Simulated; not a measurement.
# LuFe2Rh2, LDA: a self-consistent calculation at fixed positions

Program: an electronic-structure code (development build), plane waves with its own PAW datasets. The cell is a known structure type with other elements put in, at an estimated volume. It was generated, and needn't be a real material.

## Input

Lengths are in Å, energies in eV and positions fractional. Keys for the starting density, mixing and convergence are left out.

```yaml
crystal:
  lattice:
    - [0.0, 3.778551, 0.0]
    - [3.778551, 0.0, 0.0]
    - [1.889275, 1.889275, -5.042875]
  atoms:
    - { symbol: Lu, position: [0.0, 0.0, 0.0] }
    - { symbol: Fe, position: [0.75, 0.25, 0.5] }
    - { symbol: Fe, position: [0.25, 0.75, 0.5] }
    - { symbol: Rh, position: [0.375, 0.375, 0.25] }
    - { symbol: Rh, position: [0.625, 0.625, 0.75] }
kpoints:
  mp_grid: { grid: [5, 5, 4], shift: [0.0, 0.0, 0.0] }
magnetization:
  spin_polarized: false
scf:
  occupations: { method: tetrahedron }
  lower_state_search: "off"
hamiltonian:
  pseudopotentials: { kind: paw }
  xc: lda
basis:
  ecutwfc: 420
```

## Result

- Free energy: -35889.8900 eV per cell, -7177.9780 eV per atom (its zero depends on the PAW datasets)
- Valence electrons: 91
- k-points at the start of the run: 33
- Spin: not polarised

Electrons near each atom are the smooth valence density's integral over a sphere (radii in Å: Lu 1.40, Fe 1.40, Rh 1.40). The spheres may overlap, only waves up to 11 Å⁻¹ are summed, and the values aren't ionic charges.

| Atom | Electrons |
|---|---|
| Lu 1 | 23.01 |
| Fe 2 | 16.57 |
| Fe 3 | 16.57 |
| Rh 4 | 16.85 |
| Rh 5 | 16.85 |

Long-wave Fourier components of the smooth valence density, as its integral over the cell times exp(-iG·r), in electrons:

| h k l | d, Å | Re | Im |
|---|---|---|---|
| 0 0 1 | 5.043 | -6.69 | 0.00 |
| 0 1 0 | 3.538 | 1.70 | 0.00 |
| 0 1 1 | 3.538 | 1.70 | 0.00 |
| 1 0 0 | 3.538 | 1.70 | 0.00 |
| 1 0 1 | 3.538 | 1.70 | 0.00 |
| 1 1 1 | 2.672 | 13.8 | 0.00 |
| 1 -1 0 | 2.672 | 13.8 | 0.00 |
| 0 0 2 | 2.521 | 17.7 | 0.00 |
| 0 1 -1 | 2.512 | 28.0 | 0.00 |
| 1 0 -1 | 2.512 | 28.0 | 0.00 |
| 0 1 2 | 2.512 | 28.0 | 0.00 |
| 1 0 2 | 2.512 | 28.0 | 0.00 |
| 1 1 0 | 2.361 | 34.0 | 0.00 |
| 1 -1 1 | 2.361 | 34.0 | 0.00 |

This state isn't known to be the ground state.
